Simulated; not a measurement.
# Ge2SeOs2, r2SCAN: a self-consistent calculation at fixed positions

Program: an electronic-structure code (development build), plane waves with its own PAW datasets. The cell is a known structure type with other elements put in, then strained and with its atoms displaced. It was generated, and needn't be a real material.

## Input

Lengths are in Å, energies in eV and positions fractional. Keys for the starting density, mixing and convergence are left out.

```yaml
crystal:
  lattice:
    - [-0.030976, 4.254786, 0.068645]
    - [4.124717, -0.030976, 0.029717]
    - [2.012086, 2.031554, -4.813056]
  atoms:
    - { symbol: Ge, position: [0.376929, 0.346825, 0.227117] }
    - { symbol: Ge, position: [0.620173, 0.600672, 0.784702] }
    - { symbol: Se, position: [0.005587, 0.963033, 0.997618] }
    - { symbol: Os, position: [0.729786, 0.24603, 0.467155] }
    - { symbol: Os, position: [0.219991, 0.829499, 0.432726] }
kpoints:
  mp_grid: { grid: [5, 5, 4], shift: [0.5, 0.5, 0.0] }
magnetization:
  spin_polarized: false
scf:
  occupations: { method: fermi_dirac }
  lower_state_search: "off"
hamiltonian:
  pseudopotentials: { kind: paw }
  xc: r2scan
basis:
  ecutwfc: 500
```

## Result

- Free energy: -36873.6700 eV per cell, -7374.7340 eV per atom (its zero depends on the PAW datasets)
- Energy extrapolated to zero smearing: -36873.6145 eV per cell
- Valence electrons: 76
- k-points at the start of the run: 51
- Spin: not polarised

Electrons near each atom are the smooth valence density's integral over a sphere (radii in Å: Ge 1.40, Se 1.40, Os 1.40). The spheres may overlap, only waves up to 11 Å⁻¹ are summed, and the values aren't ionic charges.

| Atom | Electrons |
|---|---|
| Ge 1 | 14.55 |
| Ge 2 | 13.33 |
| Se 3 | 14.85 |
| Os 4 | 14.97 |
| Os 5 | 15.28 |

Long-wave Fourier components of the smooth valence density, as its integral over the cell times exp(-iG·r), in electrons:

| h k l | d, Å | Re | Im |
|---|---|---|---|
| 0 0 1 | 4.860 | -6.29 | -7.81 |
| 1 0 0 | 3.944 | -2.77 | -0.49 |
| 1 0 1 | 3.850 | -8.12 | -1.15 |
| 0 1 0 | 3.817 | 2.70 | -1.08 |
| 0 1 1 | 3.776 | -9.36 | 0.46 |
| 1 -1 0 | 2.983 | 13.5 | -12.6 |
| 1 1 1 | 2.938 | 11.9 | 0.70 |
| 1 0 -1 | 2.619 | 20.9 | -0.28 |
| 0 1 -1 | 2.566 | 14.7 | 7.02 |
| 1 -1 -1 | 2.557 | 27.8 | -1.85 |
| 1 1 0 | 2.552 | 24.2 | 0.76 |
| 1 0 2 | 2.537 | 19.9 | 2.12 |
| 0 1 2 | 2.530 | 16.9 | 3.54 |
| 1 -1 1 | 2.529 | 22.0 | 6.07 |

This state isn't known to be the ground state.
